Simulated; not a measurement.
# RbHgN3O7, r2SCAN +U: a self-consistent calculation at fixed positions

Program: an electronic-structure code (development build), plane waves with its own PAW datasets. The cell is a crystal's, with a point defect. It was generated, and needn't be a real material.

## Input

Lengths are in Å, energies in eV and positions fractional. Keys for the starting density, mixing and convergence are left out.

```yaml
crystal:
  lattice:
    - [5.490046, -0.003818, 0.008507]
    - [-0.003818, 5.473913, -0.014759]
    - [0.008507, -0.014759, 5.47202]
  atoms:
    - { symbol: Rb, position: [0.993836, 0.004829, 0.001118] }
    - { symbol: Hg, position: [0.515734, 0.487938, 0.500684] }
    - { symbol: "N", position: [0.003404, 0.50883, 0.507664] }
    - { symbol: "N", position: [0.497311, 0.997508, 0.490882] }
    - { symbol: "N", position: [0.506014, 0.503111, 0.004133] }
    - { symbol: O, position: [0.007682, 0.238061, 0.49542] }
    - { symbol: O, position: [0.015974, 0.771765, 0.503329] }
    - { symbol: O, position: [0.509401, 0.989319, 0.245468] }
    - { symbol: O, position: [0.488573, 0.996758, 0.755244] }
    - { symbol: O, position: [0.25337, 0.505054, 0.014709] }
    - { symbol: O, position: [0.761205, 0.504593, 0.006701] }
    - { symbol: O, position: [0.511967, 0.306961, 0.821944] }
kpoints:
  mp_grid: { grid: [4, 4, 4], shift: [0.5, 0.5, 0.5] }
magnetization:
  spin_polarized: false
scf:
  occupations: { method: cold, width: 0.0917 }
  lower_state_search: "off"
hamiltonian:
  pseudopotentials: { kind: paw }
  xc: r2scan
  hubbard:
    projectors: all-electron-ortho-atomic
    sites:
      - { species: Hg, l: d, u_eff: 8.99 }
      - { species: O, l: p, u_eff: 2.81 }
basis:
  ecutwfc: 500
```

## Result

- Free energy: -22200.5734 eV per cell, -1850.0478 eV per atom (its zero depends on the PAW datasets)
- Energy extrapolated to zero smearing: -22200.5688 eV per cell
- Valence electrons: 86
- k-points at the start of the run: 32
- Spin: not polarised

Electrons near each atom are the smooth valence density's integral over a sphere (radii in Å: Rb 1.40, Hg 1.40, N 1.02, O 0.95). The spheres may overlap, only waves up to 11 Å⁻¹ are summed, and the values aren't ionic charges.

| Atom | Electrons |
|---|---|
| Rb 1 | 7.46 |
| Hg 2 | 18.54 |
| N 3 | 4.81 |
| N 4 | 5.09 |
| N 5 | 5.41 |
| O 6 | 5.48 |
| O 7 | 5.53 |
| O 8 | 5.68 |
| O 9 | 5.52 |
| O 10 | 5.66 |
| O 11 | 5.65 |
| O 12 | 5.81 |

Eigenvalues of the Hubbard occupation matrices (for one spin):

- Hg 2 5d: 0.99 1.00 1.00 1.00 1.00
- O 6 2p: 0.47 0.82 0.94
- O 7 2p: 0.49 0.80 0.94
- O 8 2p: 0.54 0.80 0.89
- O 9 2p: 0.48 0.78 0.88
- O 10 2p: 0.49 0.83 0.95
- O 11 2p: 0.48 0.84 0.94
- O 12 2p: 0.55 0.76 0.97

Long-wave Fourier components of the smooth valence density, as its integral over the cell times exp(-iG·r), in electrons:

| h k l | d, Å | Re | Im |
|---|---|---|---|
| 1 0 0 | 5.490 | -19.3 | 1.47 |
| 0 1 0 | 5.474 | -15.2 | -5.48 |
| 0 0 1 | 5.472 | -11.7 | 3.99 |
| 1 0 1 | 3.882 | 4.61 | -4.15 |
| 0 1 -1 | 3.880 | 0.95 | 0.45 |
| 1 -1 0 | 3.879 | 8.43 | -6.92 |
| 1 1 0 | 3.874 | 9.87 | 3.54 |
| 1 0 -1 | 3.870 | 4.48 | 3.99 |
| 0 1 1 | 3.860 | 9.45 | -2.17 |
| 1 -1 1 | 3.174 | 5.60 | 1.95 |
| 1 1 -1 | 3.164 | 3.41 | 0.21 |
| 1 1 1 | 3.159 | -3.22 | 3.74 |
| 1 -1 -1 | 3.156 | -4.71 | -0.30 |
| 2 0 0 | 2.745 | 34.7 | -3.09 |

This state isn't known to be the ground state.
